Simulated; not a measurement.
# O4Er2, r2SCAN: a self-consistent calculation at fixed positions

Program: an electronic-structure code (development build), plane waves with its own PAW datasets. The system is an isolated atom, molecule or cluster in a periodic box.

## Input

Lengths are in Å, energies in eV and positions fractional. Keys for the starting density, mixing and convergence are left out.

```yaml
crystal:
  lattice:
    - [12.324166, 0.0, 0.0]
    - [0.0, 9.882582, 0.0]
    - [0.0, 0.0, 10.774087]
  atoms:
    - { symbol: O, position: [0.499963698, 0.541040023, 0.571813247] }
    - { symbol: Er, position: [0.352322472, 0.444090957, 0.662755003], spin: 3 }
    - { symbol: Er, position: [0.600738421, 0.367667772, 0.468705045], spin: 3 }
    - { symbol: O, position: [0.294827819, 0.632332228, 0.535953035] }
    - { symbol: O, position: [0.540769244, 0.54150127, 0.337244997] }
    - { symbol: O, position: [0.705172181, 0.446755887, 0.622980005] }
kpoints:
  mp_grid: { grid: [1, 1, 1], shift: [0.0, 0.0, 0.0] }
magnetization:
  spin_polarized: true
scf:
  occupations: { method: fermi_dirac }
hamiltonian:
  pseudopotentials: { kind: paw }
  xc: r2scan
basis:
  ecutwfc: 500
```

## Result

- Free energy: -26463.3246 eV per cell, -4410.5541 eV per atom (its zero depends on the PAW datasets)
- Energy extrapolated to zero smearing: -26463.2402 eV per cell
- Valence electrons: 68
- k-points at the start of the run: 1
- Spin: collinear
- Total spin moment of the cell: about 7.2 μB

Electrons near each atom are the smooth valence density's integral over a sphere (radii in Å: O 0.95, Er 1.40). The spheres may overlap, only waves up to 11 Å⁻¹ are summed, and the values aren't ionic charges. The spin moments are the program's own, from other spheres that don't overlap.

| Atom | Electrons | Spin moment, μB |
|---|---|---|
| O 1 | 5.45 | 0.17 |
| Er 2 | 19.76 | 2.72 |
| Er 3 | 19.77 | 2.79 |
| O 4 | 5.29 | -0.95 |
| O 5 | 5.31 | 0.93 |
| O 6 | 5.34 | 0.84 |

Long-wave Fourier components of the smooth valence density, as its integral over the cell times exp(-iG·r), in electrons:

| h k l | d, Å | Re | Im |
|---|---|---|---|
| 1 0 0 | 12.324 | -44.9 | -2.77 |
| 0 0 1 | 10.774 | -50.1 | 16.6 |
| 0 1 0 | 9.883 | -54.7 | -16.0 |
| 1 0 1 | 8.111 | 47.6 | -8.66 |
| 1 0 -1 | 8.111 | 19.3 | 3.97 |
| 1 1 0 | 7.710 | 45.0 | 15.9 |
| 1 -1 0 | 7.710 | 27.3 | -8.29 |
| 0 1 1 | 7.283 | 43.0 | -2.99 |
| 0 1 -1 | 7.283 | 34.8 | 28.0 |
| 1 1 1 | 6.270 | -50.4 | -6.65 |
| 1 1 -1 | 6.270 | -22.7 | -12.3 |
| 1 -1 1 | 6.270 | -25.5 | 20.8 |
| 1 -1 -1 | 6.270 | -5.58 | 1.47 |
| 2 0 0 | 6.162 | 1.60 | -2.60 |

This state isn't known to be the ground state.
